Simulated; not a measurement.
# SnLi2Pd, r2SCAN: a self-consistent calculation at fixed positions

Program: an electronic-structure code (development build), plane waves with its own PAW datasets. The cell is a known structure type with other elements put in, at an estimated volume. It was generated, and needn't be a real material.

## Input

Lengths are in Å, energies in eV and positions fractional. Keys for the starting density, mixing and convergence are left out.

```yaml
crystal:
  lattice:
    - [0.0, 3.21606189, 3.21606189]
    - [3.21606189, 0.0, 3.21606189]
    - [3.21606189, 3.21606189, 0.0]
  atoms:
    - { symbol: Sn, position: [0.0, 0.0, 0.0] }
    - { symbol: Li, position: [0.25, 0.25, 0.25] }
    - { symbol: Pd, position: [0.75, 0.75, 0.75] }
    - { symbol: Li, position: [0.5, 0.5, 0.5] }
kpoints:
  mp_grid: { grid: [5, 5, 5], shift: [0.0, 0.0, 0.0] }
magnetization:
  spin_polarized: false
scf:
  occupations: { method: fermi_dirac }
  lower_state_search: "off"
hamiltonian:
  pseudopotentials: { kind: paw }
  xc: r2scan
basis:
  ecutwfc: 500
```

## Result

- Free energy: -13436.9708 eV per cell, -3359.2427 eV per atom (its zero depends on the PAW datasets)
- Energy extrapolated to zero smearing: -13436.9409 eV per cell
- Valence electrons: 38
- k-points at the start of the run: 10
- Spin: not polarised

Electrons near each atom are the smooth valence density's integral over a sphere (radii in Å: Sn 1.40, Li 1.40, Pd 1.40). The spheres may overlap, only waves up to 11 Å⁻¹ are summed, and the values aren't ionic charges.

| Atom | Electrons |
|---|---|
| Sn 1 | 12.31 |
| Li 2 | 2.75 |
| Pd 3 | 17.32 |
| Li 4 | 2.73 |

Long-wave Fourier components of the smooth valence density, as the integral over the cell of the density times exp(-iG·r), in electrons:

| h k l | d, Å | Re | Im |
|---|---|---|---|
| 1 1 1 | 3.714 | 7.50 | -11.4 |
| 0 0 1 | 3.714 | 7.50 | 11.4 |
| 0 1 0 | 3.714 | 7.50 | 11.4 |
| 1 0 0 | 3.714 | 7.50 | 11.4 |
| 0 1 1 | 3.216 | -3.66 | 0.00 |
| 1 0 1 | 3.216 | -3.66 | 0.00 |
| 1 1 0 | 3.216 | -3.66 | 0.00 |
| 1 1 2 | 2.274 | 18.1 | 0.00 |
| 1 -1 0 | 2.274 | 18.1 | 0.00 |
| 0 1 -1 | 2.274 | 18.1 | 0.00 |
| 1 0 -1 | 2.274 | 18.1 | 0.00 |
| 1 2 1 | 2.274 | 18.1 | 0.00 |
| 2 1 1 | 2.274 | 18.1 | 0.00 |
| 0 1 2 | 1.939 | 3.52 | -5.56 |

This state isn't known to be the ground state.
